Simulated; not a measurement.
# TeK2Cl6, PBE: a self-consistent calculation at fixed positions

Program: an electronic-structure code (development build), plane waves with its own PAW datasets. The cell is a known structure type with other elements put in, at an estimated volume. It was generated, and needn't be a real material.

## Input

Lengths are in Å, energies in eV and positions fractional. Keys for the starting density, mixing and convergence are left out.

```yaml
crystal:
  lattice:
    - [0.0, 5.035751, 5.035751]
    - [5.035751, 0.0, 5.035751]
    - [5.035751, 5.035751, 0.0]
  atoms:
    - { symbol: Te, position: [0.0, 0.0, 0.0] }
    - { symbol: K, position: [0.25, 0.25, 0.25] }
    - { symbol: K, position: [0.75, 0.75, 0.75] }
    - { symbol: Cl, position: [0.755, 0.245, 0.245] }
    - { symbol: Cl, position: [0.245, 0.755, 0.245] }
    - { symbol: Cl, position: [0.245, 0.755, 0.755] }
    - { symbol: Cl, position: [0.755, 0.245, 0.755] }
    - { symbol: Cl, position: [0.245, 0.245, 0.755] }
    - { symbol: Cl, position: [0.755, 0.755, 0.245] }
kpoints:
  mp_grid: { grid: [3, 3, 3], shift: [0.0, 0.0, 0.0] }
magnetization:
  spin_polarized: false
scf:
  occupations: { method: fermi_dirac }
  lower_state_search: "off"
hamiltonian:
  pseudopotentials: { kind: paw }
  xc: pbe
basis:
  ecutwfc: 420
```

## Result

- Free energy: -16543.4367 eV per cell, -1838.1596 eV per atom (its zero depends on the PAW datasets)
- Energy extrapolated to zero smearing: -16543.4367 eV per cell
- Valence electrons: 76
- k-points at the start of the run: 4
- Spin: not polarised

Electrons near each atom are the smooth valence density's integral over a sphere (radii in Å: Te 1.40, K 1.40, Cl 1.28). The spheres may overlap, only waves up to 11 Å⁻¹ are summed, and the values aren't ionic charges.

| Atom | Electrons |
|---|---|
| Te 1 | 14.04 |
| K 2 | 7.78 |
| K 3 | 7.78 |
| Cl 4 | 6.23 |
| Cl 5 | 6.23 |
| Cl 6 | 6.23 |
| Cl 7 | 6.23 |
| Cl 8 | 6.23 |
| Cl 9 | 6.23 |

Long-wave Fourier components of the smooth valence density, as its integral over the cell times exp(-iG·r), in electrons:

| h k l | d, Å | Re | Im |
|---|---|---|---|
| 0 0 1 | 5.815 | 14.4 | 0.00 |
| 0 1 0 | 5.815 | 14.4 | 0.00 |
| 1 0 0 | 5.815 | 14.4 | 0.00 |
| 1 1 1 | 5.815 | 14.4 | 0.00 |
| 0 1 1 | 5.036 | 9.81 | 0.00 |
| 1 0 1 | 5.036 | 9.81 | 0.00 |
| 1 1 0 | 5.036 | 9.81 | 0.00 |
| 0 1 -1 | 3.561 | 13.3 | 0.00 |
| 1 0 -1 | 3.561 | 13.3 | 0.00 |
| 1 1 2 | 3.561 | 13.3 | 0.00 |
| 1 -1 0 | 3.561 | 13.3 | 0.00 |
| 1 2 1 | 3.561 | 13.3 | 0.00 |
| 2 1 1 | 3.561 | 13.3 | 0.00 |
| 0 1 2 | 3.037 | 9.07 | 0.00 |

This state isn't known to be the ground state.
